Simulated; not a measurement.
# RuAl, r2SCAN: a self-consistent calculation at fixed positions

Program: an electronic-structure code (development build), plane waves with its own PAW datasets. The cell is a known structure type with other elements put in, at an estimated volume. It was generated, and needn't be a real material.

## Input

Lengths are in Å, energies in eV and positions fractional. Keys for the starting density, mixing and convergence are left out.

```yaml
crystal:
  lattice:
    - [2.997585, 0.0, 0.0]
    - [0.0, 2.997585, 0.0]
    - [0.0, 0.0, 2.997585]
  atoms:
    - { symbol: Ru, position: [0.5, 0.5, 0.5] }
    - { symbol: Al, position: [0.0, 0.0, 0.0] }
kpoints:
  mp_grid: { grid: [6, 6, 6], shift: [0.0, 0.0, 0.0] }
magnetization:
  spin_polarized: false
scf:
  occupations: { method: fermi_dirac, width: 0.011 }
  lower_state_search: "off"
hamiltonian:
  pseudopotentials: { kind: paw }
  xc: r2scan
basis:
  ecutwfc: 500
```

## Result

- Free energy: -6432.5210 eV per cell, -3216.2605 eV per atom (its zero depends on the PAW datasets)
- Energy extrapolated to zero smearing: -6432.5199 eV per cell
- Valence electrons: 19
- k-points at the start of the run: 20
- Spin: not polarised

Electrons near each atom are the smooth valence density's integral over a sphere (radii in Å: Ru 1.40, Al 1.40). The spheres may overlap, only waves up to 11 Å⁻¹ are summed, and the values aren't ionic charges.

| Atom | Electrons |
|---|---|
| Ru 1 | 15.39 |
| Al 2 | 2.62 |

Long-wave Fourier components of the smooth valence density, as its integral over the cell times exp(-iG·r), in electrons:

| h k l | d, Å | Re | Im |
|---|---|---|---|
| 0 0 1 | 2.998 | -9.17 | 0.00 |
| 0 1 0 | 2.998 | -9.17 | 0.00 |
| 1 0 0 | 2.998 | -9.17 | 0.00 |
| 0 1 1 | 2.120 | 6.20 | 0.00 |
| 0 1 -1 | 2.120 | 6.20 | 0.00 |
| 1 0 1 | 2.120 | 6.20 | 0.00 |
| 1 0 -1 | 2.120 | 6.20 | 0.00 |
| 1 1 0 | 2.120 | 6.20 | 0.00 |
| 1 -1 0 | 2.120 | 6.20 | 0.00 |
| 1 1 1 | 1.731 | -4.56 | 0.00 |
| 1 1 -1 | 1.731 | -4.56 | 0.00 |
| 1 -1 1 | 1.731 | -4.56 | 0.00 |
| 1 -1 -1 | 1.731 | -4.56 | 0.00 |
| 0 0 2 | 1.499 | 2.94 | 0.00 |

This state isn't known to be the ground state.
